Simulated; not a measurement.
# Te4ZrC2, PBEsol with spin-orbit coupling: a self-consistent calculation at fixed positions

Program: an electronic-structure code (development build), plane waves with its own PAW datasets. The cell is a known structure type with other elements put in, at an estimated volume, with no exact symmetry. It was generated, and needn't be a real material.

## Input

Lengths are in Å, energies in eV and positions fractional. Keys for the starting density, mixing and convergence are left out.

```yaml
crystal:
  lattice:
    - [0.09138037, 5.95131073, -0.0758773]
    - [5.9384884, 0.09138037, -0.09223493]
    - [3.10861075, 3.09840912, -6.0859372]
  atoms:
    - { symbol: Te, position: [0.403268, 0.381454, 0.735058] }
    - { symbol: Te, position: [0.605418, 0.113271, 0.25935] }
    - { symbol: Te, position: [0.882702, 0.878004, 0.773387] }
    - { symbol: Te, position: [0.138871, 0.642174, 0.230128] }
    - { symbol: Zr, position: [0.973963, 0.979172, 0.031764] }
    - { symbol: C, position: [0.771, 0.254909, 0.485201] }
    - { symbol: C, position: [0.512881, 0.535241, 0.982849] }
kpoints:
  mp_grid: { grid: [4, 4, 3], shift: [0.5, 0.0, 0.0] }
magnetization:
  noncollinear: true
  spin_orbit: true
scf:
  occupations: { method: fermi_dirac, width: 0.0911 }
hamiltonian:
  pseudopotentials: { kind: paw_fr }
  xc: pbesol
basis:
  ecutwfc: 420
```

## Result

- Free energy: -32229.8187 eV per cell, -4604.2598 eV per atom (its zero depends on the PAW datasets)
- Energy extrapolated to zero smearing: -32229.8003 eV per cell
- Valence electrons: 84
- k-points at the start of the run: 24
- Spin: spinor wavefunctions, with every site's spin moment under 0.01 μB

Electrons near each atom are the smooth valence density's integral over a sphere (radii in Å: Te 1.40, Zr 1.40, C 1.06). The spheres may overlap, only waves up to 11 Å⁻¹ are summed, and the values aren't ionic charges.

| Atom | Electrons |
|---|---|
| Te 1 | 13.98 |
| Te 2 | 14.13 |
| Te 3 | 14.13 |
| Te 4 | 14.23 |
| Zr 5 | 10.56 |
| C 6 | 3.09 |
| C 7 | 3.13 |

Long-wave Fourier components of the smooth valence density, as its integral over the cell times exp(-iG·r), in electrons:

| h k l | d, Å | Re | Im |
|---|---|---|---|
| 0 0 1 | 5.998 | 11.2 | -1.96 |
| 0 1 1 | 5.385 | 7.94 | 4.93 |
| 1 0 1 | 5.382 | 6.81 | -2.56 |
| 1 0 0 | 5.277 | 3.31 | 4.34 |
| 0 1 0 | 5.256 | 7.39 | 0.53 |
| 1 1 1 | 4.266 | 8.31 | 5.26 |
| 1 -1 0 | 4.139 | 7.79 | -1.85 |
| 1 1 2 | 3.544 | 9.50 | -42.8 |
| 1 -1 -1 | 3.413 | 10.4 | -40.0 |
| 1 1 0 | 3.413 | 14.4 | 41.8 |
| 1 -1 1 | 3.400 | 12.4 | 40.5 |
| 0 1 2 | 3.364 | 2.74 | 0.88 |
| 1 0 2 | 3.357 | 0.85 | 2.15 |
| 1 0 -1 | 3.281 | 8.85 | 0.13 |

This state isn't known to be the ground state.
